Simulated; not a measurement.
# Cu4Nd2, r2SCAN: a self-consistent calculation at fixed positions

Program: an electronic-structure code (development build), plane waves with its own PAW datasets. The cell matches entry 1527433 of the Crystallography Open Database, at 1.046 times its volume per atom.

## Input

Lengths are in Å, energies in eV and positions fractional. Keys for the starting density, mixing and convergence are left out.

```yaml
crystal:
  lattice:
    - [-2.22487111, 3.56878602, 3.7650728]
    - [2.22487111, -3.56878602, 3.7650728]
    - [2.22487111, 3.56878602, -3.7650728]
  atoms:
    - { symbol: Cu, position: [0.2165, 0.1659, 0.0506], spin: 1.0 }
    - { symbol: Cu, position: [0.6153, 0.1659, 0.4494], spin: 1.0 }
    - { symbol: Cu, position: [0.7835, 0.8341, 0.9494], spin: 1.0 }
    - { symbol: Cu, position: [0.3847, 0.8341, 0.5506], spin: 1.0 }
    - { symbol: Nd, position: [0.7883, 0.5383, 0.25], spin: -3.0 }
    - { symbol: Nd, position: [0.2117, 0.4617, 0.75], spin: -3.0 }
kpoints:
  mp_grid: { grid: [4, 5, 5], shift: [0.0, 0.0, 0.0] }
magnetization:
  spin_polarized: true
scf:
  occupations: { method: fermi_dirac }
hamiltonian:
  pseudopotentials: { kind: paw }
  xc: r2scan
basis:
  ecutwfc: 500
```

## Result

- Free energy: -41216.6594 eV per cell, -6869.4432 eV per atom (its zero depends on the PAW datasets)
- Energy extrapolated to zero smearing: -41216.5591 eV per cell
- Valence electrons: 104
- k-points at the start of the run: 51
- Spin: collinear
- Total spin moment of the cell: about -7.4 μB

Electrons near each atom are the smooth valence density's integral over a sphere (radii in Å: Cu 1.40, Nd 1.40). The spheres may overlap, only waves up to 11 Å⁻¹ are summed, and the values aren't ionic charges. The spin moments are the program's own, from other spheres that don't overlap.

| Atom | Electrons | Spin moment, μB |
|---|---|---|
| Cu 1 | 18.53 | 0.00 |
| Cu 2 | 18.53 | 0.00 |
| Cu 3 | 18.53 | 0.00 |
| Cu 4 | 18.53 | 0.00 |
| Nd 5 | 11.59 | -3.38 |
| Nd 6 | 11.59 | -3.38 |

Long-wave Fourier components of the smooth valence density, as its integral over the cell times exp(-iG·r), in electrons:

| h k l | d, Å | Re | Im |
|---|---|---|---|
| 0 1 -1 | 5.180 | 13.7 | 0.00 |
| 1 0 0 | 5.180 | -13.7 | 0.00 |
| 0 1 0 | 3.831 | 15.9 | 0.00 |
| 1 0 -1 | 3.831 | 15.9 | 0.00 |
| 1 1 -1 | 3.765 | -16.6 | 0.00 |
| 1 -1 1 | 3.569 | 34.6 | 0.00 |
| 0 2 -1 | 2.666 | 20.1 | 0.00 |
| 1 1 0 | 2.666 | -20.1 | 0.00 |
| 1 1 -2 | 2.666 | 20.1 | 0.00 |
| 2 0 -1 | 2.666 | -20.1 | 0.00 |
| 0 1 -2 | 2.611 | 32.7 | 0.00 |
| 1 0 1 | 2.611 | 32.7 | 0.00 |
| 1 -2 1 | 2.611 | 32.7 | 0.00 |
| 2 -1 0 | 2.611 | 32.7 | 0.00 |

This state isn't known to be the ground state. An open f shell has many self-consistent states, and a run often ends in a higher one.
